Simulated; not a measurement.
# La4CuZrO8, a composed functional: a self-consistent calculation at fixed positions

Program: an electronic-structure code (development build), plane waves with its own PAW datasets. The cell is a known structure type with other elements put in, at an estimated volume. It was generated, and needn't be a real material.

## Input

Lengths are in Å, energies in eV and positions fractional. Keys for the starting density, mixing and convergence are left out.

```yaml
crystal:
  lattice:
    - [-5.289949, 0.0, 0.0]
    - [0.0, -5.289244, 0.0]
    - [0.0, 2.644622, 6.624851]
  atoms:
    - { symbol: La, position: [0.0, 0.3622, 0.7244] }
    - { symbol: La, position: [0.0, 0.6378, 0.2756] }
    - { symbol: La, position: [0.5, 0.8622, 0.7244] }
    - { symbol: La, position: [0.5, 0.1378, 0.2756] }
    - { symbol: Cu, position: [0.0, 0.0, 0.0] }
    - { symbol: Zr, position: [0.5, 0.5, 0.0] }
    - { symbol: O, position: [0.752, 0.767, 0.0] }
    - { symbol: O, position: [0.248, 0.233, 0.0] }
    - { symbol: O, position: [0.752, 0.233, 0.0] }
    - { symbol: O, position: [0.248, 0.767, 0.0] }
    - { symbol: O, position: [0.0, 0.1808, 0.3616] }
    - { symbol: O, position: [0.0, 0.8192, 0.6384] }
    - { symbol: O, position: [0.5, 0.6808, 0.3616] }
    - { symbol: O, position: [0.5, 0.3192, 0.6384] }
kpoints:
  mp_grid: { grid: [4, 4, 3], shift: [0.0, 0.5, 0.5] }
magnetization:
  spin_polarized: false
scf:
  occupations: { method: fermi_dirac }
  lower_state_search: "off"
hamiltonian:
  pseudopotentials: { kind: paw }
  xc: { exchange: r2scan, correlation: pbe }
basis:
  ecutwfc: 500
```

## Result

- Free energy: -40449.8258 eV per cell, -2889.2733 eV per atom (its zero depends on the PAW datasets)
- Energy extrapolated to zero smearing: -40449.7303 eV per cell
- Valence electrons: 123
- k-points at the start of the run: 18
- Spin: not polarised

Electrons near each atom are the smooth valence density's integral over a sphere (radii in Å: La 1.40, Cu 1.40, Zr 1.40, O 0.95). The spheres may overlap, only waves up to 11 Å⁻¹ are summed, and the values aren't ionic charges.

| Atom | Electrons |
|---|---|
| La 1 | 8.26 |
| La 2 | 8.26 |
| La 3 | 8.26 |
| La 4 | 8.26 |
| Cu 5 | 20.56 |
| Zr 6 | 11.24 |
| O 7 | 5.93 |
| O 8 | 5.93 |
| O 9 | 5.93 |
| O 10 | 5.93 |
| O 11 | 5.66 |
| O 12 | 5.66 |
| O 13 | 5.69 |
| O 14 | 5.69 |

Long-wave Fourier components of the smooth valence density, as its integral over the cell times exp(-iG·r), in electrons:

| h k l | d, Å | Re | Im |
|---|---|---|---|
| 0 0 1 | 6.625 | 30.4 | 0.00 |
| 1 0 0 | 5.290 | 8.44 | 0.00 |
| 0 1 0 | 4.912 | 10.5 | 0.00 |
| 0 1 -1 | 4.912 | 10.5 | 0.00 |
| 1 0 1 | 4.134 | 8.52 | 0.00 |
| 1 0 -1 | 4.134 | 8.52 | 0.00 |
| 1 1 0 | 3.600 | 17.7 | 0.00 |
| 1 1 -1 | 3.600 | 17.7 | 0.00 |
| 1 -1 0 | 3.600 | 17.7 | 0.00 |
| 1 -1 1 | 3.600 | 17.7 | 0.00 |
| 0 1 1 | 3.390 | 10.5 | 0.00 |
| 0 1 -2 | 3.390 | 10.5 | 0.00 |
| 0 0 2 | 3.312 | 20.0 | 0.00 |
| 1 1 1 | 2.854 | 15.5 | 0.00 |

This state isn't known to be the ground state.
